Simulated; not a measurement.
# Si4Yb4Rh3Co, a composed functional: a self-consistent calculation at fixed positions

Program: an electronic-structure code (development build), plane waves with its own PAW datasets. The cell is a crystal's, with a point defect. It was generated, and needn't be a real material.

## Input

Lengths are in Å, energies in eV and positions fractional. Keys for the starting density, mixing and convergence are left out.

```yaml
crystal:
  lattice:
    - [6.385973, -0.024688, -0.080232]
    - [-0.015325, 4.020303, 0.00375]
    - [-0.089323, 0.006727, 7.263088]
  atoms:
    - { symbol: Si, position: [0.209674, 0.271958, 0.129768] }
    - { symbol: Si, position: [0.295124, 0.748438, 0.638358] }
    - { symbol: Si, position: [0.714413, 0.222628, 0.373674] }
    - { symbol: Si, position: [0.798413, 0.742341, 0.899863] }
    - { symbol: Yb, position: [0.981638, 0.261144, 0.694227] }
    - { symbol: Yb, position: [0.487745, 0.792149, 0.194369] }
    - { symbol: Yb, position: [0.50371, 0.247196, 0.797099] }
    - { symbol: Yb, position: [0.011677, 0.724222, 0.288142] }
    - { symbol: Rh, position: [0.323999, 0.232256, 0.411462] }
    - { symbol: Co, position: [0.140774, 0.756846, 0.924331] }
    - { symbol: Rh, position: [0.83938, 0.256527, 0.076307] }
    - { symbol: Rh, position: [0.652315, 0.770009, 0.563316] }
kpoints:
  mp_grid: { grid: [3, 5, 3], shift: [0.0, 0.5, 0.5] }
magnetization:
  spin_polarized: false
scf:
  occupations: { method: fermi_dirac, width: 0.0808 }
  lower_state_search: "off"
hamiltonian:
  pseudopotentials: { kind: paw }
  xc: { exchange: slater, correlation: lda }
basis:
  ecutwfc: 420
```

## Result

- Free energy: -80584.6211 eV per cell, -6715.3851 eV per atom (its zero depends on the PAW datasets)
- Energy extrapolated to zero smearing: -80584.4573 eV per cell
- Valence electrons: 180
- k-points at the start of the run: 23
- Spin: not polarised

Electrons near each atom are the smooth valence density's integral over a sphere (radii in Å: Si 1.40, Yb 1.40, Rh 1.40, Co 1.39). The spheres may overlap, only waves up to 11 Å⁻¹ are summed, and the values aren't ionic charges.

| Atom | Electrons |
|---|---|
| Si 1 | 4.15 |
| Si 2 | 3.77 |
| Si 3 | 3.93 |
| Si 4 | 3.96 |
| Yb 5 | 22.33 |
| Yb 6 | 22.46 |
| Yb 7 | 22.39 |
| Yb 8 | 22.48 |
| Rh 9 | 16.72 |
| Co 10 | 17.08 |
| Rh 11 | 16.78 |
| Rh 12 | 16.63 |

Long-wave Fourier components of the smooth valence density, as its integral over the cell times exp(-iG·r), in electrons:

| h k l | d, Å | Re | Im |
|---|---|---|---|
| 0 0 1 | 7.261 | 2.16 | -2.69 |
| 1 0 0 | 6.384 | 2.56 | -0.77 |
| 1 0 -1 | 4.855 | 10.8 | -0.25 |
| 1 0 1 | 4.737 | -0.20 | -0.63 |
| 0 1 0 | 4.020 | 4.05 | 0.46 |
| 0 0 2 | 3.631 | -30.1 | -1.57 |
| 0 1 1 | 3.520 | 40.0 | 1.27 |
| 0 1 -1 | 3.515 | -40.2 | 5.68 |
| 1 -1 0 | 3.414 | -15.8 | -1.95 |
| 1 1 0 | 3.390 | -5.15 | 0.59 |
| 2 0 0 | 3.192 | 44.8 | -0.74 |
| 1 0 -2 | 3.190 | -26.7 | 2.21 |
| 1 0 2 | 3.123 | 28.1 | 2.98 |
| 1 -1 -1 | 3.107 | -29.6 | -9.69 |

This state isn't known to be the ground state.
